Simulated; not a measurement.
# LiSi3Pd, PBE +U with spin-orbit coupling: a self-consistent calculation at fixed positions

Program: an electronic-structure code (development build), plane waves with its own PAW datasets. The cell is strained, with displaced atoms. It was generated, and needn't be a real material.

## Input

Lengths are in Å, energies in eV and positions fractional. Keys for the starting density, mixing and convergence are left out.

```yaml
crystal:
  lattice:
    - [-0.026207, 4.027854, 0.034273]
    - [4.061241, -0.026207, 0.018502]
    - [1.993997, 1.957254, -5.226943]
  atoms:
    - { symbol: Li, position: [0.64246, 0.570484, 0.791274] }
    - { symbol: Si, position: [0.762703, 0.252225, 0.467216] }
    - { symbol: Si, position: [0.214152, 0.769887, 0.509838] }
    - { symbol: Pd, position: [0.029411, 0.028352, 0.000393], spin: 1, spin_axis: [0.33643, 0.33023, -0.88191] }
    - { symbol: Si, position: [0.437307, 0.375072, 0.236987] }
kpoints:
  mp_grid: { grid: [5, 5, 4], shift: [0.0, 0.0, 0.5] }
magnetization:
  noncollinear: true
  spin_orbit: true
scf:
  occupations: { method: gaussian, width: 0.0299 }
hamiltonian:
  pseudopotentials: { kind: paw_fr }
  xc: pbe
  hubbard:
    sites: [{ species: Pd, l: d, u_eff: 0.52 }]
    projectors: all-electron-ortho-atomic
basis:
  ecutwfc: 420
```

## Result

- Free energy: -9084.7012 eV per cell, -1816.9402 eV per atom (its zero depends on the PAW datasets)
- Energy extrapolated to zero smearing: -9084.7001 eV per cell
- Valence electrons: 33
- k-points at the start of the run: 100
- Spin: spinor wavefunctions, with every site's spin moment under 0.01 μB

Electrons near each atom are the smooth valence density's integral over a sphere (radii in Å: Li 1.40, Si 1.40, Pd 1.40). The spheres may overlap, only waves up to 11 Å⁻¹ are summed, and the values aren't ionic charges.

| Atom | Electrons |
|---|---|
| Li 1 | 3.12 |
| Si 2 | 3.35 |
| Si 3 | 3.18 |
| Pd 4 | 16.97 |
| Si 5 | 3.55 |

Eigenvalues of the Hubbard occupation matrices (spin and orbital together):

- Pd 4 4d: 0.91 0.91 0.93 0.93 0.94 0.94 0.96 0.96 0.97 0.97

Long-wave Fourier components of the smooth valence density, as its integral over the cell times exp(-iG·r), in electrons:

| h k l | d, Å | Re | Im |
|---|---|---|---|
| 0 0 1 | 5.253 | 11.2 | -0.65 |
| 0 1 0 | 3.800 | 10.4 | -2.81 |
| 1 0 0 | 3.782 | 10.9 | -1.43 |
| 0 1 1 | 3.776 | 9.93 | -2.93 |
| 1 0 1 | 3.739 | 10.5 | -1.79 |
| 1 -1 0 | 2.878 | 12.0 | -1.55 |
| 1 1 1 | 2.841 | 11.4 | -4.51 |
| 1 0 -1 | 2.665 | 11.2 | -1.26 |
| 0 1 -1 | 2.664 | 11.3 | -0.64 |
| 0 1 2 | 2.640 | 12.1 | -2.77 |
| 0 0 2 | 2.626 | 9.47 | 0.94 |
| 1 0 2 | 2.621 | 10.9 | -3.49 |
| 1 -1 -1 | 2.530 | 10.9 | -1.09 |
| 1 -1 1 | 2.518 | 11.8 | 0.97 |

This state isn't known to be the ground state.
